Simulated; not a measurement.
# CdCN2, PBE: a self-consistent calculation at fixed positions

Program: an electronic-structure code (development build), plane waves with its own PAW datasets. The cell is strained, with displaced atoms. It was generated, and needn't be a real material.

## Input

Lengths are in Å, energies in eV and positions fractional. Keys for the starting density, mixing and convergence are left out.

```yaml
crystal:
  lattice:
    - [3.590416, -0.008141, -0.012023]
    - [-1.802258, 3.134517, 0.021886]
    - [-0.011817, -2.061779, 4.900375]
  atoms:
    - { symbol: Cd, position: [0.005022, 0.010753, 0.99908] }
    - { symbol: C, position: [0.507495, 0.022015, 0.511566] }
    - { symbol: "N", position: [0.410801, 0.843916, 0.250816] }
    - { symbol: "N", position: [0.586386, 0.139763, 0.744735] }
kpoints:
  mp_grid: { grid: [6, 6, 4], shift: [0.5, 0.5, 0.0] }
magnetization:
  spin_polarized: false
scf:
  occupations: { method: fermi_dirac }
  lower_state_search: "off"
hamiltonian:
  pseudopotentials: { kind: paw }
  xc: pbe
basis:
  ecutwfc: 420
```

## Result

- Free energy: -9272.5709 eV per cell, -2318.1427 eV per atom (its zero depends on the PAW datasets)
- Energy extrapolated to zero smearing: -9272.5709 eV per cell
- Valence electrons: 34
- k-points at the start of the run: 72
- Spin: not polarised

Electrons near each atom are the smooth valence density's integral over a sphere (radii in Å: Cd 1.40, C 1.06, N 1.02). The spheres may overlap, only waves up to 11 Å⁻¹ are summed, and the values aren't ionic charges.

| Atom | Electrons |
|---|---|
| Cd 1 | 18.59 |
| C 2 | 5.35 |
| N 3 | 5.20 |
| N 4 | 5.48 |

Long-wave Fourier components of the smooth valence density, as the integral over the cell of the density times exp(-iG·r), in electrons:

| h k l | d, Å | Re | Im |
|---|---|---|---|
| 0 0 1 | 4.911 | 13.6 | 0.25 |
| 1 -1 0 | 3.060 | 4.89 | 0.56 |
| 0 1 -1 | 3.056 | 5.69 | -1.09 |
| 1 0 0 | 3.041 | 5.42 | -0.36 |
| 0 1 0 | 2.892 | 19.1 | -0.98 |
| 1 0 -1 | 2.865 | 18.6 | -0.42 |
| 1 -1 1 | 2.862 | 17.6 | 0.47 |
| 0 0 2 | 2.455 | 7.46 | -0.30 |
| 1 -1 -1 | 2.394 | 10.9 | 0.74 |
| 1 0 1 | 2.375 | 10.0 | -0.58 |
| 0 1 -2 | 2.373 | 9.68 | -0.88 |
| 0 1 1 | 2.156 | 12.6 | -0.04 |
| 1 0 -2 | 2.139 | 12.7 | -0.72 |
| 1 -1 2 | 2.131 | 13.0 | 0.57 |

This state isn't known to be the ground state.
